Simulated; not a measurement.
# NOH2, PBE0: a self-consistent calculation at fixed positions

Program: an electronic-structure code (development build), plane waves with its own PAW datasets. The system is an isolated atom, molecule or cluster in a periodic box.

## Input

Lengths are in Å, energies in eV and positions fractional. Keys for the starting density, mixing and convergence are left out.

```yaml
crystal:
  lattice:
    - [9.741423, 0.0, 0.0]
    - [0.0, 10.223634, 0.0]
    - [0.0, 0.0, 9.920381]
  atoms:
    - { symbol: "N", position: [0.547933827, 0.495688834, 0.523370832] }
    - { symbol: O, position: [0.452066173, 0.408544841, 0.581771958], spin: 1.0 }
    - { symbol: H, position: [0.530356468, 0.490528602, 0.418228042] }
    - { symbol: H, position: [0.509149349, 0.591455159, 0.548026393] }
kpoints:
  mp_grid: { grid: [1, 1, 1], shift: [0, 0, 0] }
magnetization:
  spin_polarized: true
scf:
  occupations: { method: fermi_dirac }
hamiltonian:
  pseudopotentials: { kind: paw }
  xc: pbe0
basis:
  ecutwfc: 420
```

## Result

- Free energy: -979.7448 eV per cell, -244.9362 eV per atom (its zero depends on the PAW datasets)
- Valence electrons: 13
- k-points at the start of the run: 1
- Spin: collinear
- Total spin moment of the cell: about 1.0 μB

Electrons near each atom are the smooth valence density's integral over a sphere (radii in Å: N 1.02, O 0.95, H 0.66). The spheres may overlap, only waves up to 11 Å⁻¹ are summed, and the values aren't ionic charges. The spin moments are the program's own, from other spheres that don't overlap.

| Atom | Electrons | Spin moment, μB |
|---|---|---|
| N 1 | 5.33 | 0.07 |
| O 2 | 5.55 | 0.50 |
| H 3 | 0.89 | 0.01 |
| H 4 | 0.86 | 0.01 |

Long-wave Fourier components of the smooth valence density, as its integral over the cell times exp(-iG·r), in electrons:

| h k l | d, Å | Re | Im |
|---|---|---|---|
| 0 1 0 | 10.224 | -11.4 | -3.05 |
| 0 0 1 | 9.920 | -11.5 | 3.55 |
| 1 0 0 | 9.741 | -11.9 | -0.09 |
| 0 1 1 | 7.120 | 11.6 | -0.40 |
| 0 1 -1 | 7.120 | 8.76 | 5.49 |
| 1 1 0 | 7.053 | 9.58 | 2.61 |
| 1 -1 0 | 7.053 | 11.4 | -2.97 |
| 1 0 1 | 6.951 | 11.3 | -3.35 |
| 1 0 -1 | 6.951 | 9.92 | 3.15 |
| 1 1 1 | 5.748 | -10.5 | 0.23 |
| 1 1 -1 | 5.748 | -6.73 | -4.24 |
| 1 -1 1 | 5.748 | -9.39 | 5.80 |
| 1 -1 -1 | 5.748 | -10.9 | -0.51 |
| 0 2 0 | 5.112 | 7.62 | 4.64 |

This state isn't known to be the ground state.
